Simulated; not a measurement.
# Ce4Pb2Ni10, a composed functional: a self-consistent calculation at fixed positions

Program: an electronic-structure code (development build), plane waves with its own PAW datasets. The cell is a slab in vacuum. It was generated, and needn't be a real material.

## Input

Lengths are in Å, energies in eV and positions fractional. Keys for the starting density, mixing and convergence are left out.

```yaml
crystal:
  lattice:
    - [8.328223, 0.0, 0.0]
    - [-0.016997, 8.732339, 0.0]
    - [0.0, 0.0, 20.58556085]
  atoms:
    - { symbol: Ce, position: [0.495271, 0.750808, 0.58397242] }
    - { symbol: Ce, position: [0.630287, 0.254875, 0.46043545] }
    - { symbol: Ce, position: [0.997996, 0.025644, 0.41413046] }
    - { symbol: Ce, position: [0.00354, 0.493373, 0.41291078] }
    - { symbol: Pb, position: [0.182185, 0.743044, 0.50793491] }
    - { symbol: Pb, position: [0.982674, 0.240447, 0.53403221] }
    - { symbol: Ni, position: [0.671811, 0.885393, 0.45813551] }
    - { symbol: Ni, position: [0.491499, 0.39052, 0.58708922] }
    - { symbol: Ni, position: [0.502137, 0.110521, 0.58508421] }
    - { symbol: Ni, position: [0.660779, 0.575088, 0.45679464] }
    - { symbol: Ni, position: [0.378107, 0.001065, 0.48552606] }
    - { symbol: Ni, position: [0.767141, 0.480887, 0.55163452] }
    - { symbol: Ni, position: [0.789224, 0.019288, 0.54950341] }
    - { symbol: Ni, position: [0.352322, 0.531193, 0.4865811] }
    - { symbol: Ni, position: [0.864363, 0.750991, 0.54398509] }
    - { symbol: Ni, position: [0.288316, 0.249487, 0.49227947] }
kpoints:
  mp_grid: { grid: [2, 2, 1], shift: [0.0, 0.5, 0.0] }
magnetization:
  spin_polarized: false
scf:
  occupations: { method: fermi_dirac }
  lower_state_search: "off"
hamiltonian:
  pseudopotentials: { kind: paw }
  xc: { exchange: slater, correlation: vwn5 }
efield:
  axis: 3
  dipole_correction: true
basis:
  ecutwfc: 420
```

## Result

- Free energy: -106518.5287 eV per cell, -6657.4080 eV per atom (its zero depends on the PAW datasets)
- Energy extrapolated to zero smearing: -106517.6397 eV per cell
- Valence electrons: 256
- k-points at the start of the run: 2
- Spin: not polarised

Electrons near each atom are the smooth valence density's integral over a sphere (radii in Å: Ce 1.40, Pb 1.40, Ni 1.38). The spheres may overlap, only waves up to 11 Å⁻¹ are summed, and the values aren't ionic charges.

| Atom | Electrons |
|---|---|
| Ce 1 | 9.28 |
| Ce 2 | 9.32 |
| Ce 3 | 9.28 |
| Ce 4 | 9.26 |
| Pb 5 | 12.22 |
| Pb 6 | 12.16 |
| Ni 7 | 17.29 |
| Ni 8 | 17.26 |
| Ni 9 | 17.28 |
| Ni 10 | 17.39 |
| Ni 11 | 17.40 |
| Ni 12 | 17.43 |
| Ni 13 | 17.47 |
| Ni 14 | 17.52 |
| Ni 15 | 17.31 |
| Ni 16 | 17.42 |

Long-wave Fourier components of the smooth valence density, as its integral over the cell times exp(-iG·r), in electrons:

| h k l | d, Å | Re | Im |
|---|---|---|---|
| 0 0 1 | 20.586 | -239 | 15.6 |
| 0 0 2 | 10.293 | 192 | -27.1 |
| 0 1 0 | 8.732 | -2.19 | -5.99 |
| 1 0 0 | 8.328 | -40.4 | 30.6 |
| 0 1 1 | 8.039 | 7.82 | 4.90 |
| 0 1 -1 | 8.039 | -4.12 | 3.69 |
| 1 0 1 | 7.720 | 30.2 | -43.5 |
| 1 0 -1 | 7.720 | 43.7 | -10.7 |
| 0 0 3 | 6.862 | -131 | 31.1 |
| 0 1 2 | 6.659 | -11.5 | -1.13 |
| 0 1 -2 | 6.659 | 9.51 | 1.29 |
| 1 0 2 | 6.474 | -14.9 | 40.7 |
| 1 0 -2 | 6.474 | -40.6 | -6.24 |
| 1 -1 0 | 6.033 | 22.7 | -11.8 |

This state isn't known to be the ground state.
